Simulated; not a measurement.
# Bi2O4ISm, r2SCAN +U: a self-consistent calculation at fixed positions

Program: an electronic-structure code (development build), plane waves with its own PAW datasets. The cell is strained, with displaced atoms. It was generated, and needn't be a real material.

## Input

Lengths are in Å, energies in eV and positions fractional. Keys for the starting density, mixing and convergence are left out.

```yaml
crystal:
  lattice:
    - [3.981957, 0.076504, 0.025554]
    - [0.076504, 3.949546, -0.164905]
    - [0.062266, -0.401805, 9.623229]
  atoms:
    - { symbol: Bi, position: [0.493221, 0.49718, 0.759047] }
    - { symbol: Bi, position: [0.524762, 0.515989, 0.280312] }
    - { symbol: O, position: [0.519213, 0.982868, 0.853454] }
    - { symbol: O, position: [0.998939, 0.498725, 0.863973] }
    - { symbol: O, position: [0.540402, 0.990861, 0.139126] }
    - { symbol: O, position: [0.998021, 0.528654, 0.150431] }
    - { symbol: I, position: [0.006811, 0.967888, 0.514225] }
    - { symbol: Sm, position: [0.016765, 0.987023, 0.993289] }
kpoints:
  mp_grid: { grid: [5, 5, 2], shift: [0.5, 0.5, 0.5] }
magnetization:
  spin_polarized: true
scf:
  occupations: { method: fermi_dirac, width: 0.1331 }
hamiltonian:
  pseudopotentials: { kind: paw }
  xc: r2scan
  hubbard:
    projectors: all-electron-ortho-atomic
    sites: [{ species: Sm, l: f, u: 7.91, j: 0.62 }]
basis:
  ecutwfc: 500
```

## Result

- Free energy: -42886.6611 eV per cell, -5360.8326 eV per atom (its zero depends on the PAW datasets)
- Energy extrapolated to zero smearing: -42886.6610 eV per cell
- Valence electrons: 87
- k-points at the start of the run: 25
- Spin: collinear
- Total spin moment of the cell: about 5.0 μB

Electrons near each atom are the smooth valence density's integral over a sphere (radii in Å: Bi 1.40, O 0.95, I 1.40, Sm 1.40). The spheres may overlap, only waves up to 11 Å⁻¹ are summed, and the values aren't ionic charges. The spin moments are the program's own, from other spheres that don't overlap.

| Atom | Electrons | Spin moment, μB |
|---|---|---|
| Bi 1 | 12.80 | 0.00 |
| Bi 2 | 12.55 | 0.00 |
| O 3 | 5.79 | -0.01 |
| O 4 | 5.77 | -0.02 |
| O 5 | 5.64 | -0.02 |
| O 6 | 5.65 | -0.02 |
| I 7 | 15.14 | 0.00 |
| Sm 8 | 13.64 | 4.86 |

Eigenvalues of the Hubbard occupation matrices (spin up; spin down):

- Sm 8 4f: 0.01 0.03 1.00 1.00 1.00 1.00 1.00; 0.00 0.00 0.00 0.01 0.01 0.01 0.02

Long-wave Fourier components of the smooth valence density, as its integral over the cell times exp(-iG·r), in electrons:

| h k l | d, Å | Re | Im |
|---|---|---|---|
| 0 0 1 | 9.597 | 11.6 | 2.06 |
| 0 0 2 | 4.799 | -0.95 | 3.94 |
| 1 0 0 | 3.979 | 3.68 | 1.47 |
| 0 1 0 | 3.937 | 3.21 | 5.88 |
| 0 1 -1 | 3.755 | -1.39 | -2.35 |
| 1 0 1 | 3.696 | 2.25 | 1.04 |
| 1 0 -1 | 3.656 | -2.56 | -0.29 |
| 0 1 1 | 3.540 | 1.42 | 0.90 |
| 0 0 3 | 3.199 | -15.1 | 3.27 |
| 0 1 -2 | 3.177 | 34.6 | 7.25 |
| 1 0 2 | 3.087 | 34.5 | -7.31 |
| 1 0 -2 | 3.040 | 33.6 | 2.18 |
| 0 1 2 | 2.926 | 33.1 | -3.37 |
| 1 1 0 | 2.856 | 14.8 | 1.53 |

This state isn't known to be the ground state. An open f shell has many self-consistent states, and a run often ends in a higher one.
